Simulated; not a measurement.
# Ba4Yb2, a composed functional: a self-consistent calculation at fixed positions

Program: an electronic-structure code (development build), plane waves with its own PAW datasets. The cell is a known structure type with other elements put in, at an estimated volume. It was generated, and needn't be a real material.

## Input

Lengths are in Å, energies in eV and positions fractional. Keys for the starting density, mixing and convergence are left out.

```yaml
crystal:
  lattice:
    - [0.0, 4.649006, 4.649006]
    - [4.649006, 0.0, 4.649006]
    - [4.649006, 4.649006, 0.0]
  atoms:
    - { symbol: Ba, position: [0.625, 0.625, 0.625] }
    - { symbol: Ba, position: [0.125, 0.625, 0.625] }
    - { symbol: Ba, position: [0.625, 0.625, 0.125] }
    - { symbol: Ba, position: [0.625, 0.125, 0.625] }
    - { symbol: Yb, position: [0.0, 0.0, 0.0] }
    - { symbol: Yb, position: [0.25, 0.25, 0.25] }
kpoints:
  mp_grid: { grid: [4, 4, 4], shift: [0.0, 0.0, 0.0] }
magnetization:
  spin_polarized: false
scf:
  occupations: { method: fermi_dirac, width: 0.0227 }
  lower_state_search: "off"
hamiltonian:
  pseudopotentials: { kind: paw }
  xc:
    exchange: { pbe: { weight: 1.0, kappa: 1.233, mu: 0.1213 } }
    correlation: { pbe: { weight: 1.0, beta: 0.0646 } }
basis:
  ecutwfc: 420
```

## Result

- Free energy: -50735.0552 eV per cell, -8455.8425 eV per atom (its zero depends on the PAW datasets)
- Energy extrapolated to zero smearing: -50735.0447 eV per cell
- Valence electrons: 88
- k-points at the start of the run: 8
- Spin: not polarised

Electrons near each atom are the smooth valence density's integral over a sphere (radii in Å: Ba 1.40, Yb 1.40). The spheres may overlap, only waves up to 11 Å⁻¹ are summed, and the values aren't ionic charges.

| Atom | Electrons |
|---|---|
| Ba 1 | 7.60 |
| Ba 2 | 7.60 |
| Ba 3 | 7.60 |
| Ba 4 | 7.60 |
| Yb 5 | 21.99 |
| Yb 6 | 21.99 |

Long-wave Fourier components of the smooth valence density, as its integral over the cell times exp(-iG·r), in electrons:

| h k l | d, Å | Re | Im |
|---|---|---|---|
| 0 0 1 | 5.368 | 11.1 | -11.1 |
| 0 1 0 | 5.368 | 11.1 | -11.1 |
| 1 0 0 | 5.368 | 11.1 | -11.1 |
| 1 1 1 | 5.368 | 11.1 | 11.1 |
| 0 1 -1 | 3.287 | 34.7 | 0.00 |
| 1 0 -1 | 3.287 | 34.7 | 0.00 |
| 1 1 2 | 3.287 | 34.7 | 0.00 |
| 1 2 1 | 3.287 | 34.7 | 0.00 |
| 1 -1 0 | 3.287 | 34.7 | 0.00 |
| 2 1 1 | 3.287 | 34.7 | 0.00 |
| 0 1 2 | 2.804 | 19.8 | 19.8 |
| 0 2 1 | 2.804 | 19.8 | 19.8 |
| 1 0 2 | 2.804 | 19.8 | 19.8 |
| 1 1 -1 | 2.804 | 19.8 | -19.8 |

This state isn't known to be the ground state.
